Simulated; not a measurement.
# Au2Te4Ti2P2Li2, a composed functional: a self-consistent calculation at fixed positions

Program: an electronic-structure code (development build), plane waves with its own PAW datasets. The cell is a stack of two films. It was generated, and needn't be a real material.

## Input

Lengths are in Å, energies in eV and positions fractional. Keys for the starting density, mixing and convergence are left out.

```yaml
crystal:
  lattice:
    - [5.680302, 0.10798, 0.037643]
    - [0.080443, 4.053234, -0.08753]
    - [0.081611, -0.25069, 11.755254]
  atoms:
    - { symbol: Au, position: [0.216495, 0.417085, 0.049108] }
    - { symbol: Au, position: [0.245764, 0.837224, 0.331784] }
    - { symbol: Te, position: [0.907823, 0.398274, 0.260912] }
    - { symbol: Te, position: [0.933267, 0.853062, 0.511973] }
    - { symbol: Te, position: [0.53107, 0.833036, 0.131183] }
    - { symbol: Te, position: [0.532811, 0.352556, 0.414516] }
    - { symbol: Ti, position: [0.425816, 0.706381, 0.882734] }
    - { symbol: Ti, position: [0.416076, 0.171392, 0.683195] }
    - { symbol: P, position: [0.181686, 0.762015, 0.686513] }
    - { symbol: P, position: [0.659282, 0.168146, 0.882542] }
    - { symbol: Li, position: [0.945167, 0.672386, 0.884987] }
    - { symbol: Li, position: [0.959062, 0.188594, 0.686056] }
kpoints:
  mp_grid: { grid: [3, 5, 2], shift: [0.5, 0.0, 0.5] }
magnetization:
  spin_polarized: false
scf:
  occupations: { method: fermi_dirac, width: 0.0297 }
  lower_state_search: "off"
hamiltonian:
  pseudopotentials: { kind: paw }
  xc: { exchange: { rpbe: 0.37, pbe: 0.63 }, correlation: lyp }
basis:
  ecutwfc: 420
```

## Result

- Free energy: -61126.5053 eV per cell, -5093.8754 eV per atom (its zero depends on the PAW datasets)
- Energy extrapolated to zero smearing: -61126.4935 eV per cell
- Valence electrons: 142
- k-points at the start of the run: 15
- Spin: not polarised

Electrons near each atom are the smooth valence density's integral over a sphere (radii in Å: Au 1.40, Te 1.40, Ti 1.40, P 1.39, Li 1.40). The spheres may overlap, only waves up to 11 Å⁻¹ are summed, and the values aren't ionic charges.

| Atom | Electrons |
|---|---|
| Au 1 | 17.85 |
| Au 2 | 17.92 |
| Te 3 | 14.07 |
| Te 4 | 14.18 |
| Te 5 | 14.08 |
| Te 6 | 14.13 |
| Ti 7 | 10.93 |
| Ti 8 | 10.92 |
| P 9 | 4.92 |
| P 10 | 4.58 |
| Li 11 | 2.75 |
| Li 12 | 3.27 |

Long-wave Fourier components of the smooth valence density, as its integral over the cell times exp(-iG·r), in electrons:

| h k l | d, Å | Re | Im |
|---|---|---|---|
| 0 0 1 | 11.746 | -4.07 | -24.5 |
| 0 0 2 | 5.873 | 0.76 | 7.15 |
| 1 0 0 | 5.677 | -12.5 | -22.8 |
| 1 0 1 | 5.141 | -13.0 | -16.2 |
| 1 0 -1 | 5.082 | -10.3 | -5.25 |
| 1 0 2 | 4.112 | 0.90 | -4.87 |
| 1 0 -2 | 4.052 | 0.76 | 4.32 |
| 0 1 0 | 4.048 | -5.14 | 9.22 |
| 0 0 3 | 3.915 | 10.2 | -9.22 |
| 0 1 -1 | 3.879 | -19.8 | -7.83 |
| 0 1 1 | 3.777 | -10.7 | 11.3 |
| 0 1 -2 | 3.403 | 1.82 | 9.70 |
| 1 1 0 | 3.359 | 3.85 | 3.31 |
| 0 1 2 | 3.268 | -12.1 | -2.02 |

This state isn't known to be the ground state.
